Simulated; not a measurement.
# Te8Ru4, PBE: a self-consistent calculation at fixed positions

Program: an electronic-structure code (development build), plane waves with its own PAW datasets. The cell is a known structure type with other elements put in, then strained and with its atoms displaced. It was generated, and needn't be a real material.

## Input

Lengths are in Å, energies in eV and positions fractional. Keys for the starting density, mixing and convergence are left out.

```yaml
crystal:
  lattice:
    - [6.377834, 0.016074, -0.035818]
    - [0.016074, 6.517013, 0.014729]
    - [-0.035818, 0.014729, 6.382408]
  atoms:
    - { symbol: Te, position: [0.36353, 0.374416, 0.365668] }
    - { symbol: Te, position: [0.140979, 0.641855, 0.873392] }
    - { symbol: Te, position: [0.876104, 0.145248, 0.625414] }
    - { symbol: Te, position: [0.612051, 0.867494, 0.124182] }
    - { symbol: Te, position: [0.584315, 0.635215, 0.623277] }
    - { symbol: Te, position: [0.881568, 0.367961, 0.125725] }
    - { symbol: Te, position: [0.105141, 0.863074, 0.384783] }
    - { symbol: Te, position: [0.376702, 0.134861, 0.861001] }
    - { symbol: Ru, position: [0.001889, 0.990518, 0.005883] }
    - { symbol: Ru, position: [0.498467, 0.006117, 0.494685] }
    - { symbol: Ru, position: [0.505073, 0.502773, 0.00515] }
    - { symbol: Ru, position: [0.997555, 0.495605, 0.508565] }
kpoints:
  mp_grid: { grid: [3, 3, 3], shift: [0.0, 0.5, 0.5] }
magnetization:
  spin_polarized: false
scf:
  occupations: { method: fermi_dirac }
  lower_state_search: "off"
hamiltonian:
  pseudopotentials: { kind: paw }
  xc: pbe
basis:
  ecutwfc: 420
```

## Result

- Free energy: -79357.1770 eV per cell, -6613.0981 eV per atom (its zero depends on the PAW datasets)
- Energy extrapolated to zero smearing: -79357.1543 eV per cell
- Valence electrons: 192
- k-points at the start of the run: 14
- Spin: not polarised

Electrons near each atom are the smooth valence density's integral over a sphere (radii in Å: Te 1.40, Ru 1.40). The spheres may overlap, only waves up to 11 Å⁻¹ are summed, and the values aren't ionic charges.

| Atom | Electrons |
|---|---|
| Te 1 | 14.23 |
| Te 2 | 14.21 |
| Te 3 | 14.22 |
| Te 4 | 14.20 |
| Te 5 | 14.20 |
| Te 6 | 14.17 |
| Te 7 | 14.20 |
| Te 8 | 14.18 |
| Ru 9 | 15.25 |
| Ru 10 | 15.29 |
| Ru 11 | 15.37 |
| Ru 12 | 15.32 |

Long-wave Fourier components of the smooth valence density, as its integral over the cell times exp(-iG·r), in electrons:

| h k l | d, Å | Re | Im |
|---|---|---|---|
| 0 1 0 | 6.517 | -0.99 | 0.69 |
| 0 0 1 | 6.382 | -1.04 | 0.20 |
| 1 0 0 | 6.378 | -1.68 | -3.92 |
| 0 1 1 | 4.570 | 0.38 | 2.20 |
| 1 1 0 | 4.569 | 3.71 | -0.17 |
| 0 1 -1 | 4.549 | -0.26 | 1.33 |
| 1 -1 0 | 4.547 | -1.29 | 4.04 |
| 1 0 -1 | 4.537 | -3.46 | 2.39 |
| 1 0 1 | 4.486 | 1.48 | -0.76 |
| 1 1 -1 | 3.724 | 14.7 | -3.16 |
| 1 -1 -1 | 3.723 | 16.3 | 0.93 |
| 1 1 1 | 3.707 | 16.9 | 1.74 |
| 1 -1 1 | 3.683 | 16.0 | -4.19 |
| 0 2 0 | 3.258 | 31.1 | 1.17 |

This state isn't known to be the ground state.
